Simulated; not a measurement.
# In2Pd, r2SCAN: a self-consistent calculation at fixed positions

Program: an electronic-structure code (development build), plane waves with its own PAW datasets. The cell is a known structure type with other elements put in, then strained and with its atoms displaced. It was generated, and needn't be a real material.

## Input

Lengths are in Å, energies in eV and positions fractional. Keys for the starting density, mixing and convergence are left out.

```yaml
crystal:
  lattice:
    - [3.184054, 0.003586, -0.017809]
    - [0.003586, 3.195447, 0.001906]
    - [-0.036744, 0.003933, 6.541253]
  atoms:
    - { symbol: In, position: [0.493633, 0.51163, 0.296448] }
    - { symbol: In, position: [0.510095, 0.502876, 0.711264] }
    - { symbol: Pd, position: [0.010546, 0.997963, 0.993185] }
kpoints:
  mp_grid: { grid: [6, 6, 3], shift: [0.5, 0.0, 0.5] }
magnetization:
  spin_polarized: false
scf:
  occupations: { method: fermi_dirac }
  lower_state_search: "off"
hamiltonian:
  pseudopotentials: { kind: paw }
  xc: r2scan
basis:
  ecutwfc: 500
```

## Result

- Free energy: -18210.3977 eV per cell, -6070.1326 eV per atom (its zero depends on the PAW datasets)
- Energy extrapolated to zero smearing: -18210.3783 eV per cell
- Valence electrons: 44
- k-points at the start of the run: 54
- Spin: not polarised

Electrons near each atom are the smooth valence density's integral over a sphere (radii in Å: In 1.40, Pd 1.40). The spheres may overlap, only waves up to 11 Å⁻¹ are summed, and the values aren't ionic charges.

| Atom | Electrons |
|---|---|
| In 1 | 11.45 |
| In 2 | 11.48 |
| Pd 3 | 17.20 |

Long-wave Fourier components of the smooth valence density, as its integral over the cell times exp(-iG·r), in electrons:

| h k l | d, Å | Re | Im |
|---|---|---|---|
| 0 0 1 | 6.541 | 10.3 | 0.85 |
| 0 0 2 | 3.271 | -1.46 | 1.75 |
| 0 1 0 | 3.195 | -3.66 | 0.89 |
| 1 0 0 | 3.184 | -3.65 | -0.63 |
| 1 0 -1 | 2.876 | 15.8 | -1.18 |
| 0 1 1 | 2.873 | 15.5 | 0.34 |
| 0 1 -1 | 2.870 | 14.7 | -0.41 |
| 1 0 1 | 2.850 | 14.3 | -0.38 |
| 1 0 -2 | 2.294 | 18.2 | -1.01 |
| 0 1 2 | 2.287 | 18.3 | -0.02 |
| 0 1 -2 | 2.284 | 18.7 | -0.62 |
| 1 0 2 | 2.269 | 18.7 | -0.42 |
| 1 1 0 | 2.258 | 19.9 | -1.11 |
| 1 -1 0 | 2.253 | 19.8 | -0.31 |

This state isn't known to be the ground state.
